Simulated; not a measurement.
# YS, a composed functional: a self-consistent calculation at fixed positions

Program: an electronic-structure code (development build), plane waves with its own PAW datasets. The cell is a known structure type with other elements put in, at an estimated volume. It was generated, and needn't be a real material.

## Input

Lengths are in Å, energies in eV and positions fractional. Keys for the starting density, mixing and convergence are left out.

```yaml
crystal:
  lattice:
    - [0.0, 2.838804, 2.838804]
    - [2.838804, 0.0, 2.838804]
    - [2.838804, 2.838804, 0.0]
  atoms:
    - { symbol: "Y", position: [0.0, 0.0, 0.0] }
    - { symbol: S, position: [0.5, 0.5, 0.5] }
kpoints:
  mp_grid: { grid: [6, 6, 6], shift: [0.0, 0.0, 0.0] }
magnetization:
  spin_polarized: false
scf:
  occupations: { method: fermi_dirac, width: 0.0596 }
  lower_state_search: "off"
hamiltonian:
  pseudopotentials: { kind: paw }
  xc: { exchange: { b88: 0.56, pbe: 0.44 }, correlation: pbe }
basis:
  ecutwfc: 420
```

## Result

- Free energy: -4764.3674 eV per cell, -2382.1837 eV per atom (its zero depends on the PAW datasets)
- Energy extrapolated to zero smearing: -4764.3650 eV per cell
- Valence electrons: 17
- k-points at the start of the run: 16
- Spin: not polarised

Electrons near each atom are the smooth valence density's integral over a sphere (radii in Å: Y 1.40, S 1.32). The spheres may overlap, only waves up to 11 Å⁻¹ are summed, and the values aren't ionic charges.

| Atom | Electrons |
|---|---|
| Y 1 | 8.87 |
| S 2 | 5.43 |

Long-wave Fourier components of the smooth valence density, as its integral over the cell times exp(-iG·r), in electrons:

| h k l | d, Å | Re | Im |
|---|---|---|---|
| 0 0 1 | 3.278 | 2.71 | 0.00 |
| 0 1 0 | 3.278 | 2.71 | 0.00 |
| 1 0 0 | 3.278 | 2.71 | 0.00 |
| 1 1 1 | 3.278 | 2.71 | 0.00 |
| 0 1 1 | 2.839 | 7.28 | 0.00 |
| 1 0 1 | 2.839 | 7.28 | 0.00 |
| 1 1 0 | 2.839 | 7.28 | 0.00 |
| 0 1 -1 | 2.007 | 3.67 | 0.00 |
| 1 0 -1 | 2.007 | 3.67 | 0.00 |
| 1 1 2 | 2.007 | 3.67 | 0.00 |
| 1 2 1 | 2.007 | 3.67 | 0.00 |
| 1 -1 0 | 2.007 | 3.67 | 0.00 |
| 2 1 1 | 2.007 | 3.67 | 0.00 |
| 0 1 2 | 1.712 | 1.73 | 0.00 |

This state isn't known to be the ground state.
